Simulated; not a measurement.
# Sc4Ce4Si4, PBE: a self-consistent calculation at fixed positions

Program: an electronic-structure code (development build), plane waves with its own PAW datasets. The cell is a slab in vacuum. It was generated, and needn't be a real material.

## Input

Lengths are in Å, energies in eV and positions fractional. Keys for the starting density, mixing and convergence are left out.

```yaml
crystal:
  lattice:
    - [8.495265, 0.0, 0.0]
    - [1.073405, 4.202828, 0.0]
    - [0.0, 0.0, 17.424899]
  atoms:
    - { symbol: Sc, position: [0.079025, 0.439152, 0.139139] }
    - { symbol: Sc, position: [0.247951, 0.306594, 0.36505] }
    - { symbol: Sc, position: [0.035251, 0.940394, 0.029042] }
    - { symbol: Sc, position: [0.178099, 0.952731, 0.243438] }
    - { symbol: Ce, position: [0.476055, 0.211609, 0.222496] }
    - { symbol: Ce, position: [0.599342, 0.216062, 0.453564] }
    - { symbol: Ce, position: [0.676484, 0.708898, 0.057033] }
    - { symbol: Ce, position: [0.808917, 0.565078, 0.309174] }
    - { symbol: Si, position: [0.857185, 0.104647, 0.175678] }
    - { symbol: Si, position: [0.01837, 0.942902, 0.396716] }
    - { symbol: Si, position: [0.307841, 0.871454, 0.131363] }
    - { symbol: Si, position: [0.483175, 0.822903, 0.347946] }
kpoints:
  mp_grid: { grid: [3, 4, 1], shift: [0.5, 0.5, 0.0] }
magnetization:
  spin_polarized: false
scf:
  occupations: { method: fermi_dirac }
  lower_state_search: "off"
hamiltonian:
  pseudopotentials: { kind: paw }
  xc: pbe
basis:
  ecutwfc: 420
```

## Result

- Free energy: -37386.3398 eV per cell, -3115.5283 eV per atom (its zero depends on the PAW datasets)
- Energy extrapolated to zero smearing: -37385.6419 eV per cell
- Valence electrons: 108
- k-points at the start of the run: 6
- Spin: not polarised

Electrons near each atom are the smooth valence density's integral over a sphere (radii in Å: Sc 1.40, Ce 1.40, Si 1.40). The spheres may overlap, only waves up to 11 Å⁻¹ are summed, and the values aren't ionic charges.

| Atom | Electrons |
|---|---|
| Sc 1 | 9.65 |
| Sc 2 | 9.60 |
| Sc 3 | 9.42 |
| Sc 4 | 9.91 |
| Ce 5 | 9.43 |
| Ce 6 | 9.34 |
| Ce 7 | 9.25 |
| Ce 8 | 9.31 |
| Si 9 | 3.21 |
| Si 10 | 3.02 |
| Si 11 | 3.55 |
| Si 12 | 3.48 |

Long-wave Fourier components of the smooth valence density, as its integral over the cell times exp(-iG·r), in electrons:

| h k l | d, Å | Re | Im |
|---|---|---|---|
| 0 0 1 | 17.425 | 7.39 | -70.7 |
| 0 0 2 | 8.712 | -7.46 | -1.53 |
| 1 0 0 | 8.231 | 4.79 | -4.03 |
| 1 0 1 | 7.442 | 6.34 | -2.84 |
| 1 0 -1 | 7.442 | 23.6 | 2.44 |
| 1 0 2 | 5.983 | -0.01 | 4.65 |
| 1 0 -2 | 5.983 | 1.67 | 20.9 |
| 0 0 3 | 5.808 | 7.12 | -13.6 |
| 1 0 3 | 4.746 | 12.0 | 0.46 |
| 1 0 -3 | 4.746 | 1.11 | 5.71 |
| 0 0 4 | 4.356 | 1.82 | -4.24 |
| 0 1 0 | 4.203 | 6.07 | -6.51 |
| 1 1 0 | 4.186 | -8.20 | -0.90 |
| 2 0 0 | 4.115 | 0.26 | -17.9 |

This state isn't known to be the ground state.
